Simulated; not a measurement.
# Si2PrAg2, PBE: a self-consistent calculation at fixed positions

Program: an electronic-structure code (development build), plane waves with its own PAW datasets. The cell is a known structure type with other elements put in, then strained and with its atoms displaced. It was generated, and needn't be a real material.

## Input

Lengths are in Å, energies in eV and positions fractional. Keys for the starting density, mixing and convergence are left out.

```yaml
crystal:
  lattice:
    - [-0.014983, 4.311483, -0.079082]
    - [4.154314, -0.014983, 0.042378]
    - [2.015333, 2.24964, -5.594693]
  atoms:
    - { symbol: Si, position: [0.301632, 0.397477, 0.274685] }
    - { symbol: Si, position: [0.677, 0.673857, 0.704129] }
    - { symbol: Pr, position: [0.920559, 0.971909, 0.997273] }
    - { symbol: Ag, position: [0.70526, 0.17796, 0.525315] }
    - { symbol: Ag, position: [0.227093, 0.754101, 0.552921] }
kpoints:
  mp_grid: { grid: [5, 5, 3], shift: [0.5, 0.0, 0.5] }
magnetization:
  spin_polarized: false
scf:
  occupations: { method: fermi_dirac }
  lower_state_search: "off"
hamiltonian:
  pseudopotentials: { kind: paw }
  xc: pbe
basis:
  ecutwfc: 420
```

## Result

- Free energy: -23385.6181 eV per cell, -4677.1236 eV per atom (its zero depends on the PAW datasets)
- Energy extrapolated to zero smearing: -23385.3767 eV per cell
- Valence electrons: 59
- k-points at the start of the run: 38
- Spin: not polarised

Electrons near each atom are the smooth valence density's integral over a sphere (radii in Å: Si 1.40, Pr 1.40, Ag 1.40). The spheres may overlap, only waves up to 11 Å⁻¹ are summed, and the values aren't ionic charges.

| Atom | Electrons |
|---|---|
| Si 1 | 3.24 |
| Si 2 | 4.26 |
| Pr 3 | 10.37 |
| Ag 4 | 18.60 |
| Ag 5 | 18.54 |

Long-wave Fourier components of the smooth valence density, as its integral over the cell times exp(-iG·r), in electrons:

| h k l | d, Å | Re | Im |
|---|---|---|---|
| 0 0 1 | 5.573 | -23.6 | 8.18 |
| 1 0 1 | 4.069 | 8.16 | 3.35 |
| 1 0 0 | 3.971 | 3.27 | 3.21 |
| 0 1 0 | 3.917 | 11.9 | 3.43 |
| 0 1 1 | 3.867 | -4.29 | 2.14 |
| 1 -1 0 | 3.000 | -17.6 | 2.39 |
| 1 1 1 | 2.981 | -16.6 | -0.90 |
| 1 0 2 | 2.866 | 0.20 | 4.54 |
| 0 1 -1 | 2.797 | 3.11 | -1.30 |
| 0 0 2 | 2.786 | 24.0 | -11.1 |
| 1 0 -1 | 2.764 | 5.58 | 2.06 |
| 0 1 2 | 2.742 | 15.2 | -1.69 |
| 1 -1 1 | 2.687 | 26.8 | -4.02 |
| 1 1 2 | 2.641 | 23.6 | 1.66 |

This state isn't known to be the ground state.
